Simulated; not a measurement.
# Cd2CaCo2, PBE: a self-consistent calculation at fixed positions

Program: an electronic-structure code (development build), plane waves with its own PAW datasets. The cell is a known structure type with other elements put in, then strained and with its atoms displaced. It was generated, and needn't be a real material.

## Input

Lengths are in Å, energies in eV and positions fractional. Keys for the starting density, mixing and convergence are left out.

```yaml
crystal:
  lattice:
    - [2.131038, 3.562267, -0.089061]
    - [-2.168228, 3.583739, -0.214348]
    - [0.20596, -0.28797, 6.941504]
  atoms:
    - { symbol: Cd, position: [0.377435, 0.282059, 0.650831] }
    - { symbol: Cd, position: [0.770152, 0.598207, 0.369794] }
    - { symbol: Ca, position: [0.030905, 0.09247, 0.952518] }
    - { symbol: Co, position: [0.371218, 0.362277, 0.257896] }
    - { symbol: Co, position: [0.663438, 0.680172, 0.693976] }
kpoints:
  mp_grid: { grid: [5, 5, 3], shift: [0.0, 0.0, 0.0] }
magnetization:
  spin_polarized: false
scf:
  occupations: { method: fermi_dirac }
  lower_state_search: "off"
hamiltonian:
  pseudopotentials: { kind: paw }
  xc: pbe
basis:
  ecutwfc: 420
```

## Result

- Free energy: -28573.4645 eV per cell, -5714.6929 eV per atom (its zero depends on the PAW datasets)
- Energy extrapolated to zero smearing: -28573.3132 eV per cell
- Valence electrons: 84
- k-points at the start of the run: 38
- Spin: not polarised

Electrons near each atom are the smooth valence density's integral over a sphere (radii in Å: Cd 1.40, Ca 1.40, Co 1.39). The spheres may overlap, only waves up to 11 Å⁻¹ are summed, and the values aren't ionic charges.

| Atom | Electrons |
|---|---|
| Cd 1 | 19.06 |
| Cd 2 | 19.07 |
| Ca 3 | 8.46 |
| Co 4 | 16.50 |
| Co 5 | 16.89 |

Long-wave Fourier components of the smooth valence density, as its integral over the cell times exp(-iG·r), in electrons:

| h k l | d, Å | Re | Im |
|---|---|---|---|
| 0 0 1 | 6.914 | -21.3 | 3.11 |
| 0 1 0 | 3.688 | -24.8 | -7.63 |
| 1 0 0 | 3.667 | -19.2 | 5.03 |
| 1 1 0 | 3.564 | -22.5 | -0.70 |
| 0 0 2 | 3.457 | -24.2 | -3.14 |
| 0 1 -1 | 3.388 | 19.9 | -15.5 |
| 1 1 -1 | 3.281 | 10.5 | 2.74 |
| 1 0 1 | 3.249 | 11.6 | -13.6 |
| 1 0 -1 | 3.231 | 14.5 | -3.10 |
| 0 1 1 | 3.135 | 13.3 | 6.49 |
| 1 1 1 | 3.065 | 24.0 | -3.98 |
| 0 1 -2 | 2.648 | 25.3 | 4.71 |
| 1 1 -2 | 2.592 | -1.26 | -13.7 |
| 1 0 2 | 2.524 | 7.18 | 17.0 |

This state isn't known to be the ground state.
